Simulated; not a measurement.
# C2B4Ce2Ti4, PBE +U: a self-consistent calculation at fixed positions

Program: an electronic-structure code (development build), plane waves with its own PAW datasets. The cell is a known structure type with other elements put in, at an estimated volume. It was generated, and needn't be a real material.

## Input

Lengths are in Å, energies in eV and positions fractional. Keys for the starting density, mixing and convergence are left out.

```yaml
crystal:
  lattice:
    - [3.68407935, 3.68407935, 0.0]
    - [5.52611853, 1.84203918, -5.4252409]
    - [1.84203918, 5.52611853, -5.4252409]
  atoms:
    - { symbol: C, position: [0.0, 0.0, 0.0] }
    - { symbol: C, position: [0.5, 0.5, 0.5] }
    - { symbol: B, position: [0.285, 0.8575, 0.8575] }
    - { symbol: B, position: [0.785, 0.3575, 0.3575] }
    - { symbol: B, position: [0.215, 0.6425, 0.6425] }
    - { symbol: B, position: [0.715, 0.1425, 0.1425] }
    - { symbol: Ce, position: [0.0, 0.5, 0.5], spin: 1.0 }
    - { symbol: Ce, position: [0.5, 0.0, 0.0], spin: 1.0 }
    - { symbol: Ti, position: [0.25, 0.0, 0.5], spin: 1.0 }
    - { symbol: Ti, position: [0.75, 0.5, 0.0], spin: 1.0 }
    - { symbol: Ti, position: [0.25, 0.5, 0.0], spin: 1.0 }
    - { symbol: Ti, position: [0.75, 0.0, 0.5], spin: 1.0 }
kpoints:
  mp_grid: { grid: [5, 4, 4], shift: [0.5, 0.0, 0.0] }
magnetization:
  spin_polarized: true
scf:
  occupations: { method: fermi_dirac }
  lower_state_search: full
hamiltonian:
  pseudopotentials: { kind: paw }
  xc: pbe
  hubbard:
    projectors: all-electron-ortho-atomic
    sites:
      - { species: Ce, l: f, u_eff: 2.67 }
      - { species: Ti, l: d, u_eff: 4.37 }
basis:
  ecutwfc: 420
```

## Result

- Free energy: -24258.1905 eV per cell, -2021.5159 eV per atom (its zero depends on the PAW datasets)
- Energy extrapolated to zero smearing: -24258.1106 eV per cell
- Valence electrons: 92
- k-points at the start of the run: 42 (the crystal's symmetry wasn't imposed)
- Spin: collinear
- Total spin moment of the cell: about 2.1 μB

Electrons near each atom are the smooth valence density's integral over a sphere (radii in Å: C 1.06, B 1.15, Ce 1.40, Ti 1.40). The spheres may overlap, only waves up to 11 Å⁻¹ are summed, and the values aren't ionic charges. The spin moments are the program's own, from other spheres that don't overlap.

| Atom | Electrons | Spin moment, μB |
|---|---|---|
| C 1 | 4.08 | 0.00 |
| C 2 | 4.08 | 0.00 |
| B 3 | 3.48 | 0.00 |
| B 4 | 3.48 | 0.00 |
| B 5 | 3.48 | 0.00 |
| B 6 | 3.48 | 0.00 |
| Ce 7 | 9.52 | 0.83 |
| Ce 8 | 9.52 | 0.83 |
| Ti 9 | 11.55 | -0.84 |
| Ti 10 | 11.55 | -0.84 |
| Ti 11 | 11.55 | 0.87 |
| Ti 12 | 11.55 | 0.87 |

Long-wave Fourier components of the smooth valence density, as its integral over the cell times exp(-iG·r), in electrons:

| h k l | d, Å | Re | Im |
|---|---|---|---|
| 0 1 1 | 5.425 | -18.3 | 0.00 |
| 1 0 1 | 3.489 | -1.72 | 0.00 |
| 1 1 0 | 3.489 | -1.75 | -0.01 |
| 1 1 2 | 3.489 | -1.72 | -0.01 |
| 1 2 1 | 3.489 | -1.75 | 0.01 |
| 0 2 2 | 2.713 | 34.6 | 0.00 |
| 0 1 -1 | 2.605 | -9.97 | 0.00 |
| 2 2 2 | 2.605 | -9.98 | 0.00 |
| 1 -1 0 | 2.581 | -6.95 | 0.00 |
| 1 0 -1 | 2.581 | -6.91 | 0.00 |
| 1 2 3 | 2.581 | -6.95 | 0.00 |
| 1 3 2 | 2.581 | -6.91 | 0.00 |
| 2 1 1 | 2.348 | 31.2 | 0.00 |
| 0 0 2 | 2.348 | 31.2 | 0.00 |

This state isn't known to be the ground state. An open f shell has many self-consistent states, and a run often ends in a higher one.
